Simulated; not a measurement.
# Hg6Th2, r2SCAN: a self-consistent calculation at fixed positions

Program: an electronic-structure code (development build), plane waves with its own PAW datasets. The cell is strained, with displaced atoms. It was generated, and needn't be a real material.

## Input

Lengths are in Å, energies in eV and positions fractional. Keys for the starting density, mixing and convergence are left out.

```yaml
crystal:
  lattice:
    - [6.831599, 0.001118, -0.08508]
    - [-3.414832, 5.993831, 0.031522]
    - [-0.0621, -0.009286, 5.012118]
  atoms:
    - { symbol: Hg, position: [0.870567, 0.670826, 0.21068] }
    - { symbol: Hg, position: [0.170863, 0.810513, 0.75129] }
    - { symbol: Hg, position: [0.324212, 0.176929, 0.282551] }
    - { symbol: Hg, position: [0.196403, 0.324268, 0.708032] }
    - { symbol: Hg, position: [0.805945, 0.185507, 0.194282] }
    - { symbol: Hg, position: [0.642675, 0.814955, 0.70676] }
    - { symbol: Th, position: [0.454039, 0.757819, 0.244354] }
    - { symbol: Th, position: [0.639086, 0.307646, 0.715637] }
kpoints:
  mp_grid: { grid: [3, 3, 4], shift: [0.0, 0.5, 0.0] }
magnetization:
  spin_polarized: false
scf:
  occupations: { method: gaussian, width: 0.0834 }
  lower_state_search: "off"
hamiltonian:
  pseudopotentials: { kind: paw }
  xc: r2scan
basis:
  ecutwfc: 500
```

## Result

- Free energy: -109455.4339 eV per cell, -13681.9292 eV per atom (its zero depends on the PAW datasets)
- Energy extrapolated to zero smearing: -109455.4241 eV per cell
- Valence electrons: 144
- k-points at the start of the run: 19
- Spin: not polarised

Electrons near each atom are the smooth valence density's integral over a sphere (radii in Å: Hg 1.40, Th 1.40). The spheres may overlap, only waves up to 11 Å⁻¹ are summed, and the values aren't ionic charges.

| Atom | Electrons |
|---|---|
| Hg 1 | 18.64 |
| Hg 2 | 18.64 |
| Hg 3 | 18.73 |
| Hg 4 | 18.64 |
| Hg 5 | 18.81 |
| Hg 6 | 18.89 |
| Th 7 | 8.66 |
| Th 8 | 8.52 |

Long-wave Fourier components of the smooth valence density, as the integral over the cell of the density times exp(-iG·r), in electrons:

| h k l | d, Å | Re | Im |
|---|---|---|---|
| 0 1 0 | 5.994 | 9.34 | 0.86 |
| 1 0 0 | 5.935 | -0.43 | -0.53 |
| 1 -1 0 | 5.934 | 5.36 | -3.41 |
| 0 0 1 | 5.011 | -3.66 | 0.50 |
| 1 0 -1 | 3.874 | -12.7 | 12.9 |
| 1 -1 -1 | 3.866 | 8.56 | -5.94 |
| 0 1 -1 | 3.852 | 16.0 | 5.07 |
| 0 1 1 | 3.838 | -16.8 | -0.17 |
| 1 -1 1 | 3.792 | -25.5 | 0.52 |
| 1 0 1 | 3.785 | 27.6 | 6.14 |
| 1 1 0 | 3.450 | -21.2 | 1.13 |
| 1 -2 0 | 3.449 | -16.2 | 8.04 |
| 2 -1 0 | 3.415 | -20.6 | -23.1 |
| 0 2 0 | 2.997 | -54.5 | 1.12 |

This state isn't known to be the ground state.
